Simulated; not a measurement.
# Pt2Nb6, a composed functional: a self-consistent calculation at fixed positions

Program: an electronic-structure code (development build), plane waves with its own PAW datasets. The cell matches entry 1538194 of the Crystallography Open Database, at 1.041 times its volume per atom.

## Input

Lengths are in Å, energies in eV and positions fractional. Keys for the starting density, mixing and convergence are left out.

```yaml
crystal:
  lattice:
    - [5.179205, 0.0, 0.0]
    - [0.0, 5.179205, 0.0]
    - [0.0, 0.0, 5.179205]
  atoms:
    - { symbol: Pt, position: [0.0, 0.0, 0.0] }
    - { symbol: Pt, position: [0.5, 0.5, 0.5] }
    - { symbol: Nb, position: [0.25, 0.0, 0.5] }
    - { symbol: Nb, position: [0.5, 0.75, 0.0] }
    - { symbol: Nb, position: [0.75, 0.0, 0.5] }
    - { symbol: Nb, position: [0.5, 0.25, 0.0] }
    - { symbol: Nb, position: [0.0, 0.5, 0.75] }
    - { symbol: Nb, position: [0.0, 0.5, 0.25] }
kpoints:
  mp_grid: { grid: [4, 4, 4], shift: [0.0, 0.0, 0.0] }
magnetization:
  spin_polarized: false
scf:
  occupations: { method: gaussian, width: 0.2383 }
  lower_state_search: "off"
hamiltonian:
  pseudopotentials: { kind: paw }
  xc: { exchange: r2scan, correlation: pbe }
basis:
  ecutwfc: 500
```

## Result

- Free energy: -52451.4709 eV per cell, -6556.4339 eV per atom (its zero depends on the PAW datasets)
- Energy extrapolated to zero smearing: -52451.3449 eV per cell
- Valence electrons: 114
- k-points at the start of the run: 10
- Spin: not polarised

Electrons near each atom are the smooth valence density's integral over a sphere (radii in Å: Pt 1.40, Nb 1.40). The spheres may overlap, only waves up to 11 Å⁻¹ are summed, and the values aren't ionic charges.

| Atom | Electrons |
|---|---|
| Pt 1 | 17.19 |
| Pt 2 | 17.19 |
| Nb 3 | 11.44 |
| Nb 4 | 11.44 |
| Nb 5 | 11.44 |
| Nb 6 | 11.44 |
| Nb 7 | 11.44 |
| Nb 8 | 11.44 |

Long-wave Fourier components of the smooth valence density, as its integral over the cell times exp(-iG·r), in electrons:

| h k l | d, Å | Re | Im |
|---|---|---|---|
| 0 1 1 | 3.662 | 8.95 | 0.00 |
| 0 1 -1 | 3.662 | 8.95 | 0.00 |
| 1 0 1 | 3.662 | 8.95 | 0.00 |
| 1 0 -1 | 3.662 | 8.95 | 0.00 |
| 1 1 0 | 3.662 | 8.95 | 0.00 |
| 1 -1 0 | 3.662 | 8.95 | 0.00 |
| 0 0 2 | 2.590 | 30.0 | 0.00 |
| 0 2 0 | 2.590 | 30.0 | 0.00 |
| 2 0 0 | 2.590 | 30.0 | 0.00 |
| 0 1 2 | 2.316 | 18.9 | 0.00 |
| 0 1 -2 | 2.316 | 18.9 | 0.00 |
| 0 2 1 | 2.316 | -18.9 | 0.00 |
| 0 2 -1 | 2.316 | -18.9 | 0.00 |
| 1 0 2 | 2.316 | -18.9 | 0.00 |

This state isn't known to be the ground state.
